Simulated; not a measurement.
# EuPd2Ge2, a composed functional: a self-consistent calculation at fixed positions

Program: an electronic-structure code (development build), plane waves with its own PAW datasets. The cell is a known structure type with other elements put in, at an estimated volume. It was generated, and needn't be a real material.

## Input

Lengths are in Å, energies in eV and positions fractional. Keys for the starting density, mixing and convergence are left out.

```yaml
crystal:
  lattice:
    - [0.0, 4.356206, 0.0]
    - [4.356206, 0.0, 0.0]
    - [2.178103, 2.178103, -5.123994]
  atoms:
    - { symbol: Eu, position: [0.0, 0.0, 0.0], spin: -7.0 }
    - { symbol: Pd, position: [0.75, 0.25, 0.5], spin: 1.0 }
    - { symbol: Pd, position: [0.25, 0.75, 0.5], spin: -1.0 }
    - { symbol: Ge, position: [0.375, 0.375, 0.25], spin: 0.0 }
    - { symbol: Ge, position: [0.625, 0.625, 0.75], spin: 0.0 }
kpoints:
  mp_grid: { grid: [3, 3, 2], shift: [0, 0, 0] }
magnetization:
  spin_polarized: true
scf:
  occupations: { method: fermi_dirac }
hamiltonian:
  pseudopotentials: { kind: paw }
  xc:
    exchange: pbe
    correlation: pbe
    exx: { coeff: 0.26, omega: 0.213 }
basis:
  ecutwfc: 420
```

## Result

The hybrid ran on the mesh above. Its free energy and density were then corrected to a 5×5×4 mesh, by adding the change that a PBE run showed between the two meshes.

- Free energy: -31315.4439 eV per cell, -6263.0888 eV per atom (its zero depends on the PAW datasets)
- Valence electrons: 81
- k-points at the start of the run: 8
- Spin: collinear
- Total spin moment of the cell: about -7.2 μB

Electrons near each atom are the smooth valence density's integral over a sphere (radii in Å: Eu 1.40, Pd 1.40, Ge 1.40). The spheres may overlap, only waves up to 11 Å⁻¹ are summed, and the values aren't ionic charges. The spin moments are the program's own, from other spheres that don't overlap.

| Atom | Electrons | Spin moment, μB |
|---|---|---|
| Eu 1 | 14.82 | -6.94 |
| Pd 2 | 17.45 | -0.05 |
| Pd 3 | 17.45 | -0.05 |
| Ge 4 | 13.13 | -0.02 |
| Ge 5 | 13.13 | -0.02 |

Long-wave Fourier components of the smooth valence density, as its integral over the cell times exp(-iG·r), in electrons:

| h k l | d, Å | Re | Im |
|---|---|---|---|
| 0 0 1 | 5.124 | -17.2 | 0.00 |
| 0 1 0 | 4.009 | -3.69 | 0.00 |
| 0 1 1 | 4.009 | -3.69 | 0.00 |
| 1 0 0 | 4.009 | -3.69 | 0.00 |
| 1 0 1 | 4.009 | -3.69 | 0.00 |
| 1 1 1 | 3.080 | 5.70 | 0.00 |
| 1 -1 0 | 3.080 | 5.69 | 0.00 |
| 0 1 2 | 2.688 | 21.6 | 0.00 |
| 0 1 -1 | 2.688 | 21.6 | 0.00 |
| 1 0 2 | 2.688 | 21.6 | 0.00 |
| 1 0 -1 | 2.688 | 21.6 | 0.00 |
| 1 1 0 | 2.640 | 29.5 | 0.00 |
| 1 1 2 | 2.640 | 29.5 | 0.00 |
| 1 -1 1 | 2.640 | 29.5 | 0.00 |

This state isn't known to be the ground state.
